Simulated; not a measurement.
# Sn2As4Zn2, PBE: a self-consistent calculation at fixed positions

Program: an electronic-structure code (development build), plane waves with its own PAW datasets. The cell matches entry 2310651 of the Crystallography Open Database, at 1.046 times its volume per atom.

## Input

Lengths are in Å, energies in eV and positions fractional. Keys for the starting density, mixing and convergence are left out.

```yaml
crystal:
  lattice:
    - [0.0, 5.938379, 0.0]
    - [5.938379, 0.0, 0.0]
    - [2.969189, 2.969189, -5.938379]
  atoms:
    - { symbol: Sn, position: [0.5, 0.5, 0.0] }
    - { symbol: Sn, position: [0.25, 0.75, 0.5] }
    - { symbol: As, position: [0.375, 0.362, 0.75] }
    - { symbol: As, position: [0.638, 0.125, 0.25] }
    - { symbol: As, position: [0.875, 0.888, 0.75] }
    - { symbol: As, position: [0.112, 0.625, 0.25] }
    - { symbol: Zn, position: [0.0, 0.0, 0.0] }
    - { symbol: Zn, position: [0.75, 0.25, 0.5] }
kpoints:
  mp_grid: { grid: [4, 4, 3], shift: [0.0, 0.0, 0.0] }
magnetization:
  spin_polarized: false
scf:
  occupations: { method: fermi_dirac }
  lower_state_search: "off"
hamiltonian:
  pseudopotentials: { kind: paw }
  xc: pbe
basis:
  ecutwfc: 420
```

## Result

- Free energy: -38112.4711 eV per cell, -4764.0589 eV per atom (its zero depends on the PAW datasets)
- Energy extrapolated to zero smearing: -38112.4644 eV per cell
- Valence electrons: 112
- k-points at the start of the run: 17
- Spin: not polarised

Electrons near each atom are the smooth valence density's integral over a sphere (radii in Å: Sn 1.40, As 1.40, Zn 1.40). The spheres may overlap, only waves up to 11 Å⁻¹ are summed, and the values aren't ionic charges.

| Atom | Electrons |
|---|---|
| Sn 1 | 12.36 |
| Sn 2 | 12.36 |
| As 3 | 14.15 |
| As 4 | 14.15 |
| As 5 | 14.15 |
| As 6 | 14.15 |
| Zn 7 | 11.31 |
| Zn 8 | 11.31 |

Long-wave Fourier components of the smooth valence density, as its integral over the cell times exp(-iG·r), in electrons:

| h k l | d, Å | Re | Im |
|---|---|---|---|
| 0 1 0 | 5.311 | 0.64 | -0.64 |
| 0 1 1 | 5.311 | 0.64 | 0.64 |
| 1 0 0 | 5.311 | 0.64 | 0.64 |
| 1 0 1 | 5.311 | 0.64 | -0.64 |
| 1 1 0 | 3.429 | 36.1 | 43.6 |
| 1 -1 1 | 3.429 | 36.1 | 43.6 |
| 1 -1 -1 | 3.429 | 36.1 | -43.6 |
| 1 1 2 | 3.429 | 36.1 | -43.6 |
| 0 1 2 | 3.294 | -1.09 | 1.09 |
| 0 1 -1 | 3.294 | -1.09 | -1.09 |
| 1 0 2 | 3.294 | -1.09 | -1.09 |
| 1 0 -1 | 3.294 | -1.09 | 1.09 |
| 0 0 2 | 2.969 | -7.09 | 0.00 |
| 0 2 1 | 2.969 | -6.85 | 0.00 |

This state isn't known to be the ground state.
